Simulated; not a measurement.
# Tl2Ni3Hf, LDA: a self-consistent calculation at fixed positions

Program: an electronic-structure code (development build), plane waves with its own PAW datasets. The cell is a known structure type with other elements put in, at an estimated volume. It was generated, and needn't be a real material.

## Input

Lengths are in Å, energies in eV and positions fractional. Keys for the starting density, mixing and convergence are left out.

```yaml
crystal:
  lattice:
    - [2.87951574, 4.98746425, 0.0]
    - [-2.87951574, 4.98746425, 0.0]
    - [0.0, 0.0, 3.61248338]
  atoms:
    - { symbol: Tl, position: [0.3333, 0.3334, 0.0] }
    - { symbol: Tl, position: [0.6666, 0.6667, 0.0] }
    - { symbol: Ni, position: [0.5, 0.5, 0.5], spin: 2, spin_axis: [-0.09007, -0.50045, 0.86107] }
    - { symbol: Ni, position: [0.5, 0.0, 0.5], spin: 2, spin_axis: [-0.34683, 0.93206, 0.10477] }
    - { symbol: Ni, position: [0.0, 0.5, 0.5], spin: 2, spin_axis: [-0.298, 0.90597, -0.30069] }
    - { symbol: Hf, position: [0.0, 0.0, 0.0] }
kpoints:
  mp_grid: { grid: [4, 4, 5], shift: [0.0, 0.0, 0.0] }
magnetization:
  noncollinear: true
  spin_orbit: false
scf:
  occupations: { method: fermi_dirac }
hamiltonian:
  pseudopotentials: { kind: paw }
  xc: lda
basis:
  ecutwfc: 420
```

## Result

- Free energy: -55087.2548 eV per cell, -9181.2091 eV per atom (its zero depends on the PAW datasets)
- Energy extrapolated to zero smearing: -55087.1574 eV per cell
- Valence electrons: 106
- k-points at the start of the run: 48
- Spin: spinor wavefunctions, with every site's spin moment under 0.01 μB

Electrons near each atom are the smooth valence density's integral over a sphere (radii in Å: Tl 1.40, Ni 1.38, Hf 1.40). The spheres may overlap, only waves up to 11 Å⁻¹ are summed, and the values aren't ionic charges.

| Atom | Electrons |
|---|---|
| Tl 1 | 11.81 |
| Tl 2 | 11.81 |
| Ni 3 | 17.85 |
| Ni 4 | 17.85 |
| Ni 5 | 17.85 |
| Hf 6 | 23.53 |

Long-wave Fourier components of the smooth valence density, as its integral over the cell times exp(-iG·r), in electrons:

| h k l | d, Å | Re | Im |
|---|---|---|---|
| 0 1 0 | 4.987 | -4.33 | 0.00 |
| 1 0 0 | 4.987 | -4.33 | 0.00 |
| 1 1 0 | 4.987 | -4.33 | 0.00 |
| 0 0 1 | 3.612 | -8.73 | 0.00 |
| 0 1 1 | 2.926 | 23.7 | 0.00 |
| 0 1 -1 | 2.926 | 23.7 | 0.00 |
| 1 0 1 | 2.926 | 23.7 | 0.00 |
| 1 0 -1 | 2.926 | 23.7 | 0.00 |
| 1 1 1 | 2.926 | 23.7 | 0.00 |
| 1 1 -1 | 2.926 | 23.7 | 0.00 |
| 1 -1 0 | 2.880 | 16.6 | 0.01 |
| 1 2 0 | 2.880 | 16.6 | 0.00 |
| 2 1 0 | 2.880 | 16.6 | 0.00 |
| 0 2 0 | 2.494 | 46.5 | 0.00 |

This state isn't known to be the ground state.
